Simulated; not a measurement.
# Cs2Fe2O6, PBE: a self-consistent calculation at fixed positions

Program: an electronic-structure code (development build), plane waves with its own PAW datasets. The cell is a known structure type with other elements put in, at an estimated volume. It was generated, and needn't be a real material.

## Input

Lengths are in Å, energies in eV and positions fractional. Keys for the starting density, mixing and convergence are left out.

```yaml
crystal:
  lattice:
    - [-3.94767742, -2.87727674, 2.89852857]
    - [-3.94767742, 2.87727674, -2.89852857]
    - [0.0, 2.87727674, 2.89852857]
  atoms:
    - { symbol: Cs, position: [0.01368, 0.98632, 0.02736] }
    - { symbol: Cs, position: [0.51368, 0.48632, 0.02736] }
    - { symbol: Fe, position: [0.00285, 0.49715, 0.5057] }
    - { symbol: Fe, position: [0.50285, 0.99715, 0.5057] }
    - { symbol: O, position: [0.27435, 0.72565, 0.5487] }
    - { symbol: O, position: [0.77435, 0.22565, 0.5487] }
    - { symbol: O, position: [0.27905, 0.22095, 0.5403] }
    - { symbol: O, position: [0.77905, 0.72095, 0.5403] }
    - { symbol: O, position: [0.02015, 0.47985, 0.0581] }
    - { symbol: O, position: [0.52015, 0.97985, 0.0581] }
kpoints:
  mp_grid: { grid: [3, 3, 5], shift: [0.0, 0.0, 0.5] }
magnetization:
  spin_polarized: false
scf:
  occupations: { method: fermi_dirac }
hamiltonian:
  pseudopotentials: { kind: paw }
  xc: pbe
basis:
  ecutwfc: 420
```

## Result

- Free energy: -23699.4746 eV per cell, -2369.9475 eV per atom (its zero depends on the PAW datasets)
- Energy extrapolated to zero smearing: -23699.2514 eV per cell
- Valence electrons: 86
- k-points at the start of the run: 16
- Spin: not polarised

Electrons near each atom are the smooth valence density's integral over a sphere (radii in Å: Cs 1.40, Fe 1.40, O 0.95). The spheres may overlap, only waves up to 11 Å⁻¹ are summed, and the values aren't ionic charges.

| Atom | Electrons |
|---|---|
| Cs 1 | 6.78 |
| Cs 2 | 6.78 |
| Fe 3 | 16.25 |
| Fe 4 | 16.25 |
| O 5 | 5.52 |
| O 6 | 5.52 |
| O 7 | 5.52 |
| O 8 | 5.52 |
| O 9 | 5.52 |
| O 10 | 5.52 |

Long-wave Fourier components of the smooth valence density, as its integral over the cell times exp(-iG·r), in electrons:

| h k l | d, Å | Re | Im |
|---|---|---|---|
| 0 0 1 | 4.084 | -26.3 | 1.18 |
| 1 -1 0 | 4.084 | -26.3 | 1.18 |
| 1 1 0 | 3.948 | -26.1 | 0.00 |
| 1 -1 1 | 2.898 | 20.2 | 1.76 |
| 1 -1 -1 | 2.877 | 18.8 | 0.00 |
| 0 2 0 | 2.838 | 19.1 | -1.89 |
| 1 1 1 | 2.838 | 19.1 | 1.89 |
| 1 1 -1 | 2.838 | 19.1 | -1.89 |
| 2 0 0 | 2.838 | 19.1 | 1.89 |
| 0 2 -1 | 2.336 | 1.15 | 12.2 |
| 2 0 1 | 2.336 | 1.15 | -12.2 |
| 0 2 1 | 2.325 | 5.10 | 0.00 |
| 2 0 -1 | 2.325 | 5.10 | 0.00 |
| 0 0 2 | 2.042 | 33.1 | -12.2 |

This state isn't known to be the ground state.
